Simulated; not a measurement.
# Sr2RuO4, PBE +U: a self-consistent calculation at fixed positions

Program: an electronic-structure code (development build), plane waves with its own PAW datasets. The cell is strained, with displaced atoms. It was generated, and needn't be a real material.

## Input

Lengths are in Å, energies in eV and positions fractional. Keys for the starting density, mixing and convergence are left out.

```yaml
crystal:
  lattice:
    - [0.003416, 3.889978, 0.023378]
    - [3.938444, 0.003416, 0.034832]
    - [1.913675, 1.90827, -6.348092]
  symmetry: { detect: false, time_reversal: true }
  atoms:
    - { symbol: Sr, position: [0.355465, 0.363584, 0.294167] }
    - { symbol: Sr, position: [0.659511, 0.64294, 0.710121] }
    - { symbol: Ru, position: [0.983999, 0.990528, 0.001914], spin: 2.0 }
    - { symbol: O, position: [0.482826, 0.977751, 0.011156] }
    - { symbol: O, position: [0.018707, 0.514672, 0.996066] }
    - { symbol: O, position: [0.167161, 0.181022, 0.683762] }
    - { symbol: O, position: [0.837909, 0.844991, 0.312037] }
kpoints:
  mp_grid: { grid: [5, 5, 3], shift: [0.0, 0.0, 0.5] }
magnetization:
  spin_polarized: true
scf:
  occupations: { method: fermi_dirac }
  lower_state_search: "off"
hamiltonian:
  pseudopotentials: { kind: paw }
  xc: pbe
  hubbard:
    projectors: all-electron-ortho-atomic
    sites: [{ l: d, u_eff: 3.5, site: 2 }]
    double_counting: amf
basis:
  ecutwfc: 420
```

## Result

- Free energy: -15242.1984 eV per cell, -2177.4569 eV per atom (its zero depends on the PAW datasets)
- Energy extrapolated to zero smearing: -15242.1780 eV per cell
- Valence electrons: 60
- k-points at the start of the run: 38
- Spin: collinear
- Total spin moment of the cell: about 0.7 μB

Electrons near each atom are the smooth valence density's integral over a sphere (radii in Å: Sr 1.40, Ru 1.40, O 0.95). The spheres may overlap, only waves up to 11 Å⁻¹ are summed, and the values aren't ionic charges. The spin moments are the program's own, from other spheres that don't overlap.

| Atom | Electrons | Spin moment, μB |
|---|---|---|
| Sr 1 | 8.08 | 0.00 |
| Sr 2 | 8.07 | 0.00 |
| Ru 3 | 15.88 | 0.31 |
| O 4 | 5.77 | -0.01 |
| O 5 | 5.77 | 0.01 |
| O 6 | 5.64 | 0.07 |
| O 7 | 5.66 | 0.08 |

Eigenvalues of the Hubbard occupation matrices (spin up; spin down):

- Ru 3 4d: 0.38 0.41 0.62 0.97 0.99; 0.33 0.38 0.42 0.81 0.99

Long-wave Fourier components of the smooth valence density, as its integral over the cell times exp(-iG·r), in electrons:

| h k l | d, Å | Re | Im |
|---|---|---|---|
| 0 0 1 | 6.376 | 16.6 | -0.42 |
| 0 1 0 | 3.782 | 8.69 | 1.58 |
| 0 1 1 | 3.744 | 10.6 | 1.03 |
| 1 0 0 | 3.733 | 9.51 | 0.20 |
| 1 0 1 | 3.708 | 9.60 | 0.78 |
| 0 0 2 | 3.188 | 4.00 | -0.60 |
| 0 1 -1 | 2.915 | 8.44 | 2.90 |
| 1 0 -1 | 2.887 | 8.64 | -0.41 |
| 0 1 2 | 2.864 | 8.74 | 0.60 |
| 1 0 2 | 2.853 | 8.32 | -0.14 |
| 1 1 1 | 2.770 | 17.2 | -0.06 |
| 1 -1 0 | 2.765 | 17.2 | 0.96 |
| 1 1 0 | 2.560 | -5.78 | 1.68 |
| 1 -1 1 | 2.541 | -4.65 | 0.44 |

This state isn't known to be the ground state.
